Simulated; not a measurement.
# CoO3La, LDA: a self-consistent calculation at fixed positions

Program: an electronic-structure code (development build), plane waves with its own PAW datasets. The cell is a known structure type with other elements put in, at an estimated volume. It was generated, and needn't be a real material.

## Input

Lengths are in Å, energies in eV and positions fractional. Keys for the starting density, mixing and convergence are left out.

```yaml
crystal:
  lattice:
    - [3.94846002, 0.0, 0.0]
    - [0.0, 3.94846002, 0.0]
    - [0.0, 0.0, 3.94846002]
  atoms:
    - { symbol: Co, position: [0.0, 0.0, 0.0], spin: 4.0 }
    - { symbol: O, position: [0.5, 0.0, 0.0] }
    - { symbol: O, position: [0.0, 0.5, 0.0] }
    - { symbol: O, position: [0.0, 0.0, 0.5] }
    - { symbol: La, position: [0.5, 0.5, 0.5] }
kpoints:
  mp_grid: { grid: [5, 5, 5], shift: [0.0, 0.0, 0.0] }
magnetization:
  spin_polarized: true
scf:
  occupations: { method: fermi_dirac }
hamiltonian:
  pseudopotentials: { kind: paw }
  xc: lda
basis:
  ecutwfc: 420
```

## Result

- Free energy: -12808.0630 eV per cell, -2561.6126 eV per atom (its zero depends on the PAW datasets)
- Energy extrapolated to zero smearing: -12807.9838 eV per cell
- Valence electrons: 46
- k-points at the start of the run: 10
- Spin: collinear
- Total spin moment of the cell: about 1.2 μB

Electrons near each atom are the smooth valence density's integral over a sphere (radii in Å: Co 1.39, O 0.95, La 1.40). The spheres may overlap, only waves up to 11 Å⁻¹ are summed, and the values aren't ionic charges. The spin moments are the program's own, from other spheres that don't overlap.

| Atom | Electrons | Spin moment, μB |
|---|---|---|
| Co 1 | 17.30 | 1.04 |
| O 2 | 5.60 | 0.03 |
| O 3 | 5.60 | 0.03 |
| O 4 | 5.60 | 0.03 |
| La 5 | 8.03 | 0.00 |

Long-wave Fourier components of the smooth valence density, as its integral over the cell times exp(-iG·r), in electrons:

| h k l | d, Å | Re | Im |
|---|---|---|---|
| 0 0 1 | 3.949 | 13.2 | 0.00 |
| 0 1 0 | 3.949 | 13.2 | 0.00 |
| 1 0 0 | 3.949 | 13.2 | 0.00 |
| 0 1 1 | 2.792 | 11.2 | 0.00 |
| 0 1 -1 | 2.792 | 11.2 | 0.00 |
| 1 0 1 | 2.792 | 11.2 | 0.00 |
| 1 0 -1 | 2.792 | 11.2 | 0.00 |
| 1 1 0 | 2.792 | 11.2 | 0.00 |
| 1 -1 0 | 2.792 | 11.2 | 0.00 |
| 1 1 1 | 2.280 | -2.20 | 0.00 |
| 1 1 -1 | 2.280 | -2.20 | 0.00 |
| 1 -1 1 | 2.280 | -2.20 | 0.00 |
| 1 -1 -1 | 2.280 | -2.20 | 0.00 |
| 0 0 2 | 1.974 | 19.5 | 0.00 |

This state isn't known to be the ground state.
